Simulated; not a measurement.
# GaF2Ni, a composed functional: a self-consistent calculation at fixed positions

Program: an electronic-structure code (development build), plane waves with its own PAW datasets. The cell is a known structure type with other elements put in, then strained and with its atoms displaced. It was generated, and needn't be a real material.

## Input

Lengths are in Å, energies in eV and positions fractional. Keys for the starting density, mixing and convergence are left out.

```yaml
crystal:
  lattice:
    - [0.792436, -1.529884, -2.591061]
    - [-0.02138, 1.550388, -2.489209]
    - [5.238793, 1.454359, 2.594666]
  atoms:
    - { symbol: Ga, position: [0.543777, 0.538525, 0.492355] }
    - { symbol: F, position: [0.152103, 0.043431, 0.340757] }
    - { symbol: F, position: [0.886631, 0.905789, 0.654501] }
    - { symbol: Ni, position: [0.05709, 0.990891, 0.00897], spin: 2.0 }
kpoints:
  mp_grid: { grid: [7, 7, 3], shift: [0, 0, 0] }
magnetization:
  spin_polarized: true
scf:
  occupations: { method: fermi_dirac }
hamiltonian:
  pseudopotentials: { kind: paw }
  xc:
    exchange: pbe
    correlation: pbe
    exx: { coeff: 0.11, omega: 0.168 }
basis:
  ecutwfc: 420
```

## Result

- Free energy: -11234.1342 eV per cell, -2808.5335 eV per atom (its zero depends on the PAW datasets)
- Energy extrapolated to zero smearing: -11234.1154 eV per cell
- Valence electrons: 45
- k-points at the start of the run: 74
- Spin: collinear
- Total spin moment of the cell: about 0.7 μB

Electrons near each atom are the smooth valence density's integral over a sphere (radii in Å: Ga 1.40, F 0.96, Ni 1.38). The spheres may overlap, only waves up to 11 Å⁻¹ are summed, and the values aren't ionic charges. The spin moments are the program's own, from other spheres that don't overlap.

| Atom | Electrons | Spin moment, μB |
|---|---|---|
| Ga 1 | 13.25 | -0.01 |
| F 2 | 6.90 | 0.01 |
| F 3 | 6.84 | 0.00 |
| Ni 4 | 17.39 | 0.85 |

Long-wave Fourier components of the smooth valence density, as its integral over the cell times exp(-iG·r), in electrons:

| h k l | d, Å | Re | Im |
|---|---|---|---|
| 0 0 1 | 5.757 | -1.96 | -1.59 |
| 0 0 2 | 2.879 | 18.1 | -0.80 |
| 1 0 0 | 2.746 | 10.7 | -3.05 |
| 1 0 -1 | 2.660 | 22.6 | -6.81 |
| 0 1 0 | 2.596 | 13.3 | 4.11 |
| 1 1 -1 | 2.539 | 11.2 | 1.50 |
| 0 1 -1 | 2.513 | 18.6 | -1.11 |
| 1 1 0 | 2.451 | 21.5 | -7.41 |
| 1 0 1 | 2.330 | 9.32 | -5.54 |
| 0 1 1 | 2.244 | 11.4 | -2.77 |
| 1 1 -2 | 2.214 | 8.58 | -6.54 |
| 1 0 -2 | 2.180 | -4.13 | 1.20 |
| 0 1 -2 | 2.091 | -2.15 | 3.43 |
| 1 1 1 | 2.049 | -4.15 | -1.01 |

This state isn't known to be the ground state.
